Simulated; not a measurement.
# Rh6CaAs4, PBE: a self-consistent calculation at fixed positions

Program: an electronic-structure code (development build), plane waves with its own PAW datasets. The cell is strained, with displaced atoms. It was generated, and needn't be a real material.

## Input

Lengths are in Å, energies in eV and positions fractional. Keys for the starting density, mixing and convergence are left out.

```yaml
crystal:
  lattice:
    - [7.180767, 0.001837, 0.000536]
    - [-3.588793, 6.217925, -0.006221]
    - [0.000279, -0.003585, 3.73537]
  atoms:
    - { symbol: Rh, position: [0.521813, 0.462822, 0.979134] }
    - { symbol: Rh, position: [0.932709, 0.466747, 0.998206] }
    - { symbol: Rh, position: [0.543778, 0.056866, 0.014443] }
    - { symbol: Ca, position: [0.997468, 0.984008, 0.984634] }
    - { symbol: As, position: [0.833412, 0.210959, 0.552035] }
    - { symbol: As, position: [0.364155, 0.187945, 0.46247] }
    - { symbol: As, position: [0.832646, 0.623259, 0.489622] }
    - { symbol: As, position: [0.333193, 0.660587, 0.972409] }
    - { symbol: Rh, position: [0.183951, 0.790518, 0.546306] }
    - { symbol: Rh, position: [0.596639, 0.797076, 0.439108] }
    - { symbol: Rh, position: [0.206645, 0.400879, 0.527163] }
kpoints:
  mp_grid: { grid: [3, 3, 5], shift: [0.0, 0.0, 0.0] }
magnetization:
  spin_polarized: false
scf:
  occupations: { method: fermi_dirac }
  lower_state_search: "off"
hamiltonian:
  pseudopotentials: { kind: paw }
  xc: pbe
basis:
  ecutwfc: 420
```

## Result

- Free energy: -59663.9333 eV per cell, -5423.9939 eV per atom (its zero depends on the PAW datasets)
- Energy extrapolated to zero smearing: -59663.8492 eV per cell
- Valence electrons: 172
- k-points at the start of the run: 23
- Spin: not polarised

Electrons near each atom are the smooth valence density's integral over a sphere (radii in Å: Rh 1.40, Ca 1.40, As 1.40). The spheres may overlap, only waves up to 11 Å⁻¹ are summed, and the values aren't ionic charges.

| Atom | Electrons |
|---|---|
| Rh 1 | 16.46 |
| Rh 2 | 16.65 |
| Rh 3 | 16.39 |
| Ca 4 | 8.63 |
| As 5 | 14.57 |
| As 6 | 14.47 |
| As 7 | 14.67 |
| As 8 | 14.94 |
| Rh 9 | 16.72 |
| Rh 10 | 16.49 |
| Rh 11 | 16.75 |

Long-wave Fourier components of the smooth valence density, as its integral over the cell times exp(-iG·r), in electrons:

| h k l | d, Å | Re | Im |
|---|---|---|---|
| 1 0 0 | 6.220 | -11.7 | -5.72 |
| 0 1 0 | 6.219 | -19.4 | 4.52 |
| 1 -1 0 | 6.217 | -15.9 | 4.77 |
| 0 0 1 | 3.735 | -13.9 | 4.57 |
| 1 1 0 | 3.591 | -7.66 | 1.90 |
| 2 -1 0 | 3.590 | -10.1 | -10.4 |
| 1 -2 0 | 3.590 | -7.04 | 0.74 |
| 0 1 -1 | 3.205 | -8.56 | 2.64 |
| 1 0 -1 | 3.204 | -17.8 | -2.50 |
| 1 -1 1 | 3.204 | -11.4 | -5.05 |
| 1 0 1 | 3.201 | -8.41 | 12.7 |
| 1 -1 -1 | 3.200 | -7.43 | 4.65 |
| 0 1 1 | 3.199 | -4.67 | -6.40 |
| 2 0 0 | 3.110 | 3.26 | 12.1 |

This state isn't known to be the ground state.
